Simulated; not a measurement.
# Co2Br4, ωPBEh: a self-consistent calculation at fixed positions

Program: an electronic-structure code (development build), plane waves with its own PAW datasets. The cell is a known structure type with other elements put in, at an estimated volume. It was generated, and needn't be a real material.

## Input

Lengths are in Å, energies in eV and positions fractional. Keys for the starting density, mixing and convergence are left out.

```yaml
crystal:
  lattice:
    - [6.308536, 0.0, 0.0]
    - [0.0, 6.308536, 0.0]
    - [0.0, 0.0, 4.284611]
  atoms:
    - { symbol: Co, position: [0.0, 0.0, 0.0] }
    - { symbol: Co, position: [0.5, 0.5, 0.5] }
    - { symbol: Br, position: [0.305, 0.305, 0.0] }
    - { symbol: Br, position: [0.195, 0.805, 0.5] }
    - { symbol: Br, position: [0.695, 0.695, 0.0] }
    - { symbol: Br, position: [0.805, 0.195, 0.5] }
kpoints:
  mp_grid: { grid: [2, 2, 3], shift: [0, 0, 0] }
magnetization:
  spin_polarized: false
scf:
  occupations: { method: fermi_dirac, width: 0.0992 }
hamiltonian:
  pseudopotentials: { kind: paw }
  xc: wpbeh
basis:
  ecutwfc: 420
```

## Result

The hybrid ran on the mesh above. Its free energy and density were then corrected to a 3×3×4 mesh, by adding the change that a PBE run showed between the two meshes.

- Free energy: -21386.7265 eV per cell, -3564.4544 eV per atom (its zero depends on the PAW datasets)
- Valence electrons: 62
- k-points at the start of the run: 6
- Spin: not polarised

Electrons near each atom are the smooth valence density's integral over a sphere (radii in Å: Co 1.39, Br 1.40). The spheres may overlap, only waves up to 11 Å⁻¹ are summed, and the values aren't ionic charges.

| Atom | Electrons |
|---|---|
| Co 1 | 15.85 |
| Co 2 | 15.85 |
| Br 3 | 5.99 |
| Br 4 | 5.99 |
| Br 5 | 5.99 |
| Br 6 | 5.99 |

Long-wave Fourier components of the smooth valence density, as the integral over the cell of the density times exp(-iG·r), in electrons:

| h k l | d, Å | Re | Im |
|---|---|---|---|
| 1 1 0 | 4.461 | 30.8 | 0.00 |
| 1 -1 0 | 4.461 | 30.8 | 0.00 |
| 0 1 1 | 3.544 | 21.8 | 0.00 |
| 0 1 -1 | 3.544 | 21.8 | 0.00 |
| 1 0 1 | 3.544 | 21.8 | 0.00 |
| 1 0 -1 | 3.544 | 21.8 | 0.00 |
| 0 2 0 | 3.154 | 16.2 | 0.00 |
| 2 0 0 | 3.154 | 16.2 | 0.00 |
| 1 1 1 | 3.090 | -10.6 | 0.00 |
| 1 1 -1 | 3.090 | -10.6 | 0.00 |
| 1 -1 1 | 3.090 | 10.6 | 0.00 |
| 1 -1 -1 | 3.090 | 10.6 | 0.00 |
| 1 2 0 | 2.821 | 5.93 | 0.00 |
| 1 -2 0 | 2.821 | -5.93 | 0.00 |

This state isn't known to be the ground state. Spin polarisation was switched off, and a magnetic state may lie much lower.
